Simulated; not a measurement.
# Zn4P5Ca4Cu2, a composed functional: a self-consistent calculation at fixed positions

Program: an electronic-structure code (development build), plane waves with its own PAW datasets. The cell is a crystal's, with a point defect. It was generated, and needn't be a real material.

## Input

Lengths are in Å, energies in eV and positions fractional. Keys for the starting density, mixing and convergence are left out.

```yaml
crystal:
  lattice:
    - [2.151421, 3.646001, -0.070876]
    - [-2.013226, 3.566214, 0.005672]
    - [-0.405924, -0.199629, 21.658844]
  atoms:
    - { symbol: Zn, position: [0.356403, 0.337366, 0.547821] }
    - { symbol: Zn, position: [0.653216, 0.650409, 0.041125] }
    - { symbol: Zn, position: [0.270785, 0.404064, 0.960948] }
    - { symbol: Zn, position: [0.629556, 0.601986, 0.454551] }
    - { symbol: P, position: [0.299753, 0.370663, 0.74891] }
    - { symbol: P, position: [0.638144, 0.652287, 0.256518] }
    - { symbol: Ca, position: [0.022053, 0.989798, 0.663945] }
    - { symbol: Ca, position: [0.926502, 0.020539, 0.154949] }
    - { symbol: Ca, position: [0.000696, 0.99655, 0.839352] }
    - { symbol: Ca, position: [0.004574, 0.982032, 0.343145] }
    - { symbol: P, position: [0.3543, 0.352517, 0.081762] }
    - { symbol: P, position: [0.638044, 0.656235, 0.570313] }
    - { symbol: P, position: [0.641617, 0.654306, 0.931506] }
    - { symbol: Cu, position: [0.350827, 0.371432, 0.251427] }
    - { symbol: Cu, position: [0.717151, 0.586294, 0.749521] }
kpoints:
  mp_grid: { grid: [5, 5, 1], shift: [0.5, 0.5, 0.0] }
magnetization:
  spin_polarized: false
scf:
  occupations: { method: fermi_dirac }
  lower_state_search: "off"
hamiltonian:
  pseudopotentials: { kind: paw }
  xc:
    exchange: { pbe: { weight: 1.0, kappa: 0.918, mu: 0.2298 } }
    correlation: pbe
basis:
  ecutwfc: 420
```

## Result

- Free energy: -37643.9421 eV per cell, -2509.5961 eV per atom (its zero depends on the PAW datasets)
- Energy extrapolated to zero smearing: -37643.9094 eV per cell
- Valence electrons: 151
- k-points at the start of the run: 13
- Spin: not polarised

Electrons near each atom are the smooth valence density's integral over a sphere (radii in Å: Zn 1.40, P 1.39, Ca 1.40, Cu 1.40). The spheres may overlap, only waves up to 11 Å⁻¹ are summed, and the values aren't ionic charges.

| Atom | Electrons |
|---|---|
| Zn 1 | 11.29 |
| Zn 2 | 11.32 |
| Zn 3 | 11.28 |
| Zn 4 | 11.01 |
| P 5 | 4.71 |
| P 6 | 4.76 |
| Ca 7 | 8.44 |
| Ca 8 | 8.50 |
| Ca 9 | 8.42 |
| Ca 10 | 8.37 |
| P 11 | 4.61 |
| P 12 | 4.60 |
| P 13 | 4.60 |
| Cu 14 | 18.76 |
| Cu 15 | 18.75 |

Long-wave Fourier components of the smooth valence density, as its integral over the cell times exp(-iG·r), in electrons:

| h k l | d, Å | Re | Im |
|---|---|---|---|
| 0 0 1 | 21.645 | 4.36 | 2.17 |
| 0 0 2 | 10.823 | -14.0 | -3.97 |
| 0 0 3 | 7.215 | 3.59 | 1.78 |
| 0 0 4 | 5.411 | 37.7 | -4.48 |
| 0 0 5 | 4.329 | -1.39 | 4.09 |
| 1 0 0 | 3.663 | -13.5 | 3.89 |
| 1 0 -1 | 3.637 | 19.0 | -9.01 |
| 0 0 6 | 3.608 | -21.3 | 1.01 |
| 1 1 0 | 3.604 | 4.17 | -0.79 |
| 1 0 1 | 3.588 | -11.0 | 7.72 |
| 1 1 -1 | 3.565 | -27.3 | 7.65 |
| 0 1 0 | 3.546 | -31.3 | -0.53 |
| 1 1 1 | 3.545 | 16.4 | -0.82 |
| 1 0 -2 | 3.514 | -14.6 | -6.65 |

This state isn't known to be the ground state.
